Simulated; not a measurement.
# OsTi, a composed functional: a self-consistent calculation at fixed positions

Program: an electronic-structure code (development build), plane waves with its own PAW datasets. The cell matches entry 1537945 of the Crystallography Open Database, at 1.026 times its volume per atom.

## Input

Lengths are in Å, energies in eV and positions fractional. Keys for the starting density, mixing and convergence are left out.

```yaml
crystal:
  lattice:
    - [3.10637854, 0.0, 0.0]
    - [0.0, 3.10637854, 0.0]
    - [0.0, 0.0, 3.10637854]
  atoms:
    - { symbol: Os, position: [0.0, 0.0, 0.0] }
    - { symbol: Ti, position: [0.5, 0.5, 0.5] }
kpoints:
  mp_grid: { grid: [6, 6, 6], shift: [0.5, 0.5, 0.5] }
magnetization:
  spin_polarized: false
scf:
  occupations: { method: fermi_dirac }
  lower_state_search: "off"
hamiltonian:
  pseudopotentials: { kind: paw }
  xc: { exchange: r2scan, correlation: pbe }
basis:
  ecutwfc: 500
```

## Result

- Free energy: -13901.2683 eV per cell, -6950.6341 eV per atom (its zero depends on the PAW datasets)
- Energy extrapolated to zero smearing: -13901.2649 eV per cell
- Valence electrons: 28
- k-points at the start of the run: 10
- Spin: not polarised

Electrons near each atom are the smooth valence density's integral over a sphere (radii in Å: Os 1.40, Ti 1.40). The spheres may overlap, only waves up to 11 Å⁻¹ are summed, and the values aren't ionic charges.

| Atom | Electrons |
|---|---|
| Os 1 | 14.97 |
| Ti 2 | 11.21 |

Long-wave Fourier components of the smooth valence density, as its integral over the cell times exp(-iG·r), in electrons:

| h k l | d, Å | Re | Im |
|---|---|---|---|
| 0 0 1 | 3.106 | 1.97 | 0.00 |
| 0 1 0 | 3.106 | 1.97 | 0.00 |
| 1 0 0 | 3.106 | 1.97 | 0.00 |
| 0 1 1 | 2.196 | 11.3 | 0.00 |
| 0 1 -1 | 2.196 | 11.3 | 0.00 |
| 1 0 1 | 2.196 | 11.3 | 0.00 |
| 1 0 -1 | 2.196 | 11.3 | 0.00 |
| 1 1 0 | 2.196 | 11.3 | 0.00 |
| 1 -1 0 | 2.196 | 11.3 | 0.00 |
| 1 1 1 | 1.794 | -0.05 | 0.00 |
| 1 1 -1 | 1.794 | -0.05 | 0.00 |
| 1 -1 1 | 1.794 | -0.05 | 0.00 |
| 1 -1 -1 | 1.794 | -0.05 | 0.00 |
| 0 0 2 | 1.553 | 5.95 | 0.00 |

This state isn't known to be the ground state.
